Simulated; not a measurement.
# YNa3, BLYP: a self-consistent calculation at fixed positions

Program: an electronic-structure code (development build), plane waves with its own PAW datasets. The cell is a known structure type with other elements put in, at an estimated volume. It was generated, and needn't be a real material.

## Input

Lengths are in Å, energies in eV and positions fractional. Keys for the starting density, mixing and convergence are left out.

```yaml
crystal:
  lattice:
    - [4.339957, 0.0, 0.0]
    - [0.0, 4.339957, 0.0]
    - [0.0, 0.0, 4.339957]
  atoms:
    - { symbol: "Y", position: [0.0, 0.0, 0.0] }
    - { symbol: Na, position: [0.0, 0.5, 0.5] }
    - { symbol: Na, position: [0.5, 0.0, 0.5] }
    - { symbol: Na, position: [0.5, 0.5, 0.0] }
kpoints:
  mp_grid: { grid: [4, 4, 4], shift: [0.5, 0.5, 0.5] }
magnetization:
  spin_polarized: false
scf:
  occupations: { method: fermi_dirac }
  lower_state_search: "off"
hamiltonian:
  pseudopotentials: { kind: paw }
  xc: blyp
basis:
  ecutwfc: 420
```

## Result

- Free energy: -8325.8879 eV per cell, -2081.4720 eV per atom (its zero depends on the PAW datasets)
- Energy extrapolated to zero smearing: -8325.8498 eV per cell
- Valence electrons: 38
- k-points at the start of the run: 4
- Spin: not polarised

Electrons near each atom are the smooth valence density's integral over a sphere (radii in Å: Y 1.40, Na 1.40). The spheres may overlap, only waves up to 11 Å⁻¹ are summed, and the values aren't ionic charges.

| Atom | Electrons |
|---|---|
| Y 1 | 9.02 |
| Na 2 | 8.58 |
| Na 3 | 8.58 |
| Na 4 | 8.58 |

Long-wave Fourier components of the smooth valence density, as its integral over the cell times exp(-iG·r), in electrons:

| h k l | d, Å | Re | Im |
|---|---|---|---|
| 0 0 1 | 4.340 | -0.15 | 0.00 |
| 0 1 0 | 4.340 | -0.15 | 0.00 |
| 1 0 0 | 4.340 | -0.15 | 0.00 |
| 0 1 1 | 3.069 | -1.40 | 0.00 |
| 0 1 -1 | 3.069 | -1.40 | 0.00 |
| 1 0 1 | 3.069 | -1.40 | 0.00 |
| 1 0 -1 | 3.069 | -1.40 | 0.00 |
| 1 1 0 | 3.069 | -1.40 | 0.00 |
| 1 -1 0 | 3.069 | -1.40 | 0.00 |
| 1 1 1 | 2.506 | 22.4 | 0.00 |
| 1 1 -1 | 2.506 | 22.4 | 0.00 |
| 1 -1 1 | 2.506 | 22.4 | 0.00 |
| 1 -1 -1 | 2.506 | 22.4 | 0.00 |
| 0 0 2 | 2.170 | 20.4 | 0.00 |

This state isn't known to be the ground state.
